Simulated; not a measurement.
# Au4Lu4, PBE: a self-consistent calculation at fixed positions

Program: an electronic-structure code (development build), plane waves with its own PAW datasets. The cell is disordered. It was generated, and needn't be a real material.

## Input

Lengths are in Å, energies in eV and positions fractional. Keys for the starting density, mixing and convergence are left out.

```yaml
crystal:
  lattice:
    - [5.819691, -0.206511, 0.687298]
    - [-0.081659, 5.943142, 0.170672]
    - [0.025694, -0.790153, 5.306877]
  atoms:
    - { symbol: Au, position: [0.757958, 0.052308, 0.194785] }
    - { symbol: Au, position: [0.402318, 0.858411, 0.411382] }
    - { symbol: Au, position: [0.851237, 0.411072, 0.911891] }
    - { symbol: Au, position: [0.141742, 0.857207, 0.066662] }
    - { symbol: Lu, position: [0.404353, 0.225024, 0.836329] }
    - { symbol: Lu, position: [0.953863, 0.978413, 0.638213] }
    - { symbol: Lu, position: [0.700013, 0.510014, 0.447341] }
    - { symbol: Lu, position: [0.198174, 0.392306, 0.38492] }
kpoints:
  mp_grid: { grid: [3, 3, 4], shift: [0.5, 0.0, 0.0] }
magnetization:
  spin_polarized: false
scf:
  occupations: { method: fermi_dirac, width: 0.1228 }
  lower_state_search: "off"
hamiltonian:
  pseudopotentials: { kind: paw }
  xc: pbe
basis:
  ecutwfc: 420
```

## Result

- Free energy: -111528.2597 eV per cell, -13941.0325 eV per atom (its zero depends on the PAW datasets)
- Energy extrapolated to zero smearing: -111528.1054 eV per cell
- Valence electrons: 176
- k-points at the start of the run: 19
- Spin: not polarised

Electrons near each atom are the smooth valence density's integral over a sphere (radii in Å: Au 1.40, Lu 1.40). The spheres may overlap, only waves up to 11 Å⁻¹ are summed, and the values aren't ionic charges.

| Atom | Electrons |
|---|---|
| Au 1 | 18.04 |
| Au 2 | 18.06 |
| Au 3 | 17.92 |
| Au 4 | 17.98 |
| Lu 5 | 22.94 |
| Lu 6 | 22.99 |
| Lu 7 | 23.04 |
| Lu 8 | 22.97 |

Long-wave Fourier components of the smooth valence density, as its integral over the cell times exp(-iG·r), in electrons:

| h k l | d, Å | Re | Im |
|---|---|---|---|
| 0 1 0 | 5.901 | 8.42 | -19.7 |
| 1 0 0 | 5.814 | 10.7 | 1.32 |
| 0 0 1 | 5.288 | -19.3 | -7.99 |
| 1 -1 0 | 4.207 | 7.79 | -16.5 |
| 0 1 -1 | 4.183 | -3.16 | -17.6 |
| 1 0 1 | 4.172 | 3.86 | 3.22 |
| 1 1 0 | 4.079 | 10.5 | -1.39 |
| 0 1 1 | 3.732 | 30.0 | -3.71 |
| 1 0 -1 | 3.695 | 7.91 | -6.07 |
| 1 -1 1 | 3.603 | 6.91 | -2.78 |
| 1 1 1 | 3.240 | -1.94 | 16.0 |
| 1 1 -1 | 3.220 | 8.08 | 14.0 |
| 1 -1 -1 | 3.050 | -47.7 | -37.6 |
| 0 2 0 | 2.951 | 29.8 | 39.5 |

This state isn't known to be the ground state.
